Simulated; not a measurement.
# Cd2Rh4N8, PBE: a self-consistent calculation at fixed positions

Program: an electronic-structure code (development build), plane waves with its own PAW datasets. The cell is a known structure type with other elements put in, at an estimated volume. It was generated, and needn't be a real material.

## Input

Lengths are in Å, energies in eV and positions fractional. Keys for the starting density, mixing and convergence are left out.

```yaml
crystal:
  lattice:
    - [0.0, 4.406446, 4.406446]
    - [4.406446, 0.0, 4.406446]
    - [4.406446, 4.406446, 0.0]
  atoms:
    - { symbol: Cd, position: [0.0, 0.0, 0.0] }
    - { symbol: Cd, position: [0.25, 0.25, 0.25] }
    - { symbol: Rh, position: [0.625, 0.625, 0.625] }
    - { symbol: Rh, position: [0.125, 0.625, 0.625] }
    - { symbol: Rh, position: [0.625, 0.625, 0.125] }
    - { symbol: Rh, position: [0.625, 0.125, 0.625] }
    - { symbol: "N", position: [0.3912, 0.3912, 0.3912] }
    - { symbol: "N", position: [0.4236, 0.8588, 0.8588] }
    - { symbol: "N", position: [0.3912, 0.3912, 0.8264] }
    - { symbol: "N", position: [0.8588, 0.4236, 0.8588] }
    - { symbol: "N", position: [0.8264, 0.3912, 0.3912] }
    - { symbol: "N", position: [0.8588, 0.8588, 0.8588] }
    - { symbol: "N", position: [0.3912, 0.8264, 0.3912] }
    - { symbol: "N", position: [0.8588, 0.8588, 0.4236] }
kpoints:
  mp_grid: { grid: [4, 4, 4], shift: [0.0, 0.0, 0.0] }
magnetization:
  spin_polarized: false
scf:
  occupations: { method: gaussian, width: 0.2442 }
  lower_state_search: "off"
hamiltonian:
  pseudopotentials: { kind: paw }
  xc: pbe
basis:
  ecutwfc: 420
```

## Result

- Free energy: -45181.0282 eV per cell, -3227.2163 eV per atom (its zero depends on the PAW datasets)
- Energy extrapolated to zero smearing: -45180.8376 eV per cell
- Valence electrons: 148
- k-points at the start of the run: 8
- Spin: not polarised

Electrons near each atom are the smooth valence density's integral over a sphere (radii in Å: Cd 1.40, Rh 1.40, N 1.02). The spheres may overlap, only waves up to 11 Å⁻¹ are summed, and the values aren't ionic charges.

| Atom | Electrons |
|---|---|
| Cd 1 | 18.97 |
| Cd 2 | 18.97 |
| Rh 3 | 16.68 |
| Rh 4 | 16.68 |
| Rh 5 | 16.68 |
| Rh 6 | 16.68 |
| N 7 | 4.79 |
| N 8 | 4.79 |
| N 9 | 4.79 |
| N 10 | 4.79 |
| N 11 | 4.79 |
| N 12 | 4.79 |
| N 13 | 4.79 |
| N 14 | 4.79 |

Long-wave Fourier components of the smooth valence density, as its integral over the cell times exp(-iG·r), in electrons:

| h k l | d, Å | Re | Im |
|---|---|---|---|
| 0 0 1 | 5.088 | -6.66 | 6.66 |
| 0 1 0 | 5.088 | -6.66 | 6.66 |
| 1 0 0 | 5.088 | -6.66 | 6.66 |
| 1 1 1 | 5.088 | -6.66 | -6.66 |
| 1 2 1 | 3.116 | 28.6 | 0.00 |
| 2 1 1 | 3.116 | 28.6 | 0.00 |
| 0 1 -1 | 3.116 | 28.6 | 0.00 |
| 1 0 -1 | 3.116 | 28.6 | 0.00 |
| 1 1 2 | 3.116 | 28.6 | 0.00 |
| 1 -1 0 | 3.116 | 28.6 | 0.00 |
| 0 1 2 | 2.657 | 24.8 | 24.8 |
| 0 2 1 | 2.657 | 24.8 | 24.8 |
| 1 0 2 | 2.657 | 24.8 | 24.8 |
| 1 1 -1 | 2.657 | 24.8 | -24.8 |

This state isn't known to be the ground state.
